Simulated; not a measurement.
# F8Cs2As2, r2SCAN: a self-consistent calculation at fixed positions

Program: an electronic-structure code (development build), plane waves with its own PAW datasets. The cell is disordered. It was generated, and needn't be a real material.

## Input

Lengths are in Å, energies in eV and positions fractional. Keys for the starting density, mixing and convergence are left out.

```yaml
crystal:
  lattice:
    - [5.863046, 0.535375, -1.824977]
    - [0.196855, 7.111877, 0.154042]
    - [0.627648, 0.699141, 6.053076]
  atoms:
    - { symbol: F, position: [0.246302, 0.702639, 0.947086] }
    - { symbol: F, position: [0.928349, 0.649301, 0.207902] }
    - { symbol: Cs, position: [0.984089, 0.358987, 0.830926] }
    - { symbol: Cs, position: [0.603802, 0.051399, 0.276877] }
    - { symbol: F, position: [0.126262, 0.04291, 0.393242] }
    - { symbol: F, position: [0.243746, 0.459555, 0.440582] }
    - { symbol: As, position: [0.888575, 0.865582, 0.875729] }
    - { symbol: As, position: [0.503449, 0.711838, 0.719139] }
    - { symbol: F, position: [0.047633, 0.766288, 0.588261] }
    - { symbol: F, position: [0.545021, 0.499189, 0.459406] }
    - { symbol: F, position: [0.709572, 0.481885, 0.227987] }
    - { symbol: F, position: [0.997401, 0.302822, 0.342893] }
kpoints:
  mp_grid: { grid: [3, 3, 3], shift: [0.0, 0.5, 0.5] }
magnetization:
  spin_polarized: false
scf:
  occupations: { method: fermi_dirac, width: 0.0773 }
  lower_state_search: "off"
hamiltonian:
  pseudopotentials: { kind: paw }
  xc: r2scan
basis:
  ecutwfc: 500
```

## Result

- Free energy: -27565.0135 eV per cell, -2297.0845 eV per atom (its zero depends on the PAW datasets)
- Energy extrapolated to zero smearing: -27564.9244 eV per cell
- Valence electrons: 104
- k-points at the start of the run: 14
- Spin: not polarised

Electrons near each atom are the smooth valence density's integral over a sphere (radii in Å: F 0.96, Cs 1.40, As 1.40). The spheres may overlap, only waves up to 11 Å⁻¹ are summed, and the values aren't ionic charges.

| Atom | Electrons |
|---|---|
| F 1 | 6.60 |
| F 2 | 6.53 |
| Cs 3 | 6.68 |
| Cs 4 | 6.67 |
| F 5 | 6.52 |
| F 6 | 6.47 |
| As 7 | 13.45 |
| As 8 | 13.37 |
| F 9 | 6.57 |
| F 10 | 6.50 |
| F 11 | 6.51 |
| F 12 | 6.48 |

Long-wave Fourier components of the smooth valence density, as its integral over the cell times exp(-iG·r), in electrons:

| h k l | d, Å | Re | Im |
|---|---|---|---|
| 0 1 0 | 6.982 | -13.0 | 23.7 |
| 1 0 0 | 6.001 | 14.5 | 4.49 |
| 0 0 1 | 5.940 | -9.43 | 0.14 |
| 0 1 1 | 4.936 | -16.4 | 16.2 |
| 1 1 0 | 4.892 | 7.47 | -2.11 |
| 1 0 -1 | 4.729 | 3.13 | 13.9 |
| 1 -1 0 | 4.273 | 9.66 | 5.14 |
| 0 1 -1 | 4.202 | 30.6 | 3.53 |
| 1 -1 -1 | 3.955 | 7.77 | -8.68 |
| 1 1 -1 | 3.877 | -0.96 | 0.35 |
| 1 0 1 | 3.849 | 9.81 | 5.07 |
| 1 1 1 | 3.683 | -6.93 | 15.7 |
| 0 2 0 | 3.491 | -3.85 | 4.37 |
| 0 2 1 | 3.248 | -19.7 | -21.3 |

This state isn't known to be the ground state.
